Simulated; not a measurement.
# Eu2Lu2Cu2Te6P, a composed functional: a self-consistent calculation at fixed positions

Program: an electronic-structure code (development build), plane waves with its own PAW datasets. The cell is a crystal's, with a point defect. It was generated, and needn't be a real material.

## Input

Lengths are in Å, energies in eV and positions fractional. Keys for the starting density, mixing and convergence are left out.

```yaml
crystal:
  lattice:
    - [4.39465, -0.0242, 0.029353]
    - [2.237588, -7.466771, 0.103045]
    - [-0.076003, 0.137521, -11.66716]
  atoms:
    - { symbol: Eu, position: [0.754723, 0.494057, 0.749246] }
    - { symbol: Eu, position: [0.252489, 0.512908, 0.249535] }
    - { symbol: Lu, position: [0.006449, 0.997679, 0.999973] }
    - { symbol: Lu, position: [0.988017, 0.006225, 0.498474] }
    - { symbol: Cu, position: [0.472706, 0.057287, 0.74893] }
    - { symbol: Cu, position: [0.532277, 0.936318, 0.249336] }
    - { symbol: Te, position: [0.074133, 0.839957, 0.754153] }
    - { symbol: Te, position: [0.920487, 0.157063, 0.245416] }
    - { symbol: Te, position: [0.367164, 0.281297, 0.941977] }
    - { symbol: Te, position: [0.646323, 0.714335, 0.439075] }
    - { symbol: Te, position: [0.634718, 0.718664, 0.060697] }
    - { symbol: Te, position: [0.353263, 0.284551, 0.55925] }
    - { symbol: P, position: [0.235559, 0.565678, 0.488488] }
kpoints:
  mp_grid: { grid: [4, 3, 2], shift: [0.5, 0.5, 0.5] }
magnetization:
  spin_polarized: false
scf:
  occupations: { method: fermi_dirac }
  lower_state_search: "off"
hamiltonian:
  pseudopotentials: { kind: paw }
  xc: { exchange: { b88: 0.81, rpw86: 0.19 }, correlation: pbesol }
basis:
  ecutwfc: 420
```

## Result

- Free energy: -103349.5461 eV per cell, -7949.9651 eV per atom (its zero depends on the PAW datasets)
- Energy extrapolated to zero smearing: -103348.9213 eV per cell
- Valence electrons: 223
- k-points at the start of the run: 12
- Spin: not polarised

Electrons near each atom are the smooth valence density's integral over a sphere (radii in Å: Eu 1.40, Lu 1.40, Cu 1.40, Te 1.40, P 1.39). The spheres may overlap, only waves up to 11 Å⁻¹ are summed, and the values aren't ionic charges.

| Atom | Electrons |
|---|---|
| Eu 1 | 14.67 |
| Eu 2 | 14.73 |
| Lu 3 | 22.72 |
| Lu 4 | 22.76 |
| Cu 5 | 18.32 |
| Cu 6 | 18.34 |
| Te 7 | 14.20 |
| Te 8 | 14.19 |
| Te 9 | 14.15 |
| Te 10 | 14.25 |
| Te 11 | 14.18 |
| Te 12 | 14.35 |
| P 13 | 4.87 |

Long-wave Fourier components of the smooth valence density, as its integral over the cell times exp(-iG·r), in electrons:

| h k l | d, Å | Re | Im |
|---|---|---|---|
| 0 0 1 | 11.664 | -3.79 | -0.97 |
| 0 1 0 | 7.453 | 49.5 | 2.62 |
| 0 1 -1 | 6.348 | -6.96 | -0.60 |
| 0 1 1 | 6.214 | 16.1 | -0.15 |
| 0 0 2 | 5.832 | -2.72 | 0.23 |
| 0 1 -2 | 4.646 | 13.0 | -0.69 |
| 0 1 2 | 4.541 | 10.1 | -1.33 |
| 1 1 0 | 4.227 | 1.15 | 3.57 |
| 1 0 0 | 4.203 | -1.09 | -1.51 |
| 1 1 -1 | 3.999 | 7.65 | -2.31 |
| 1 0 -1 | 3.961 | -7.09 | 0.09 |
| 1 1 1 | 3.950 | -6.53 | -5.18 |
| 1 0 1 | 3.947 | 5.01 | 1.23 |
| 0 0 3 | 3.888 | -3.90 | -1.59 |

This state isn't known to be the ground state.
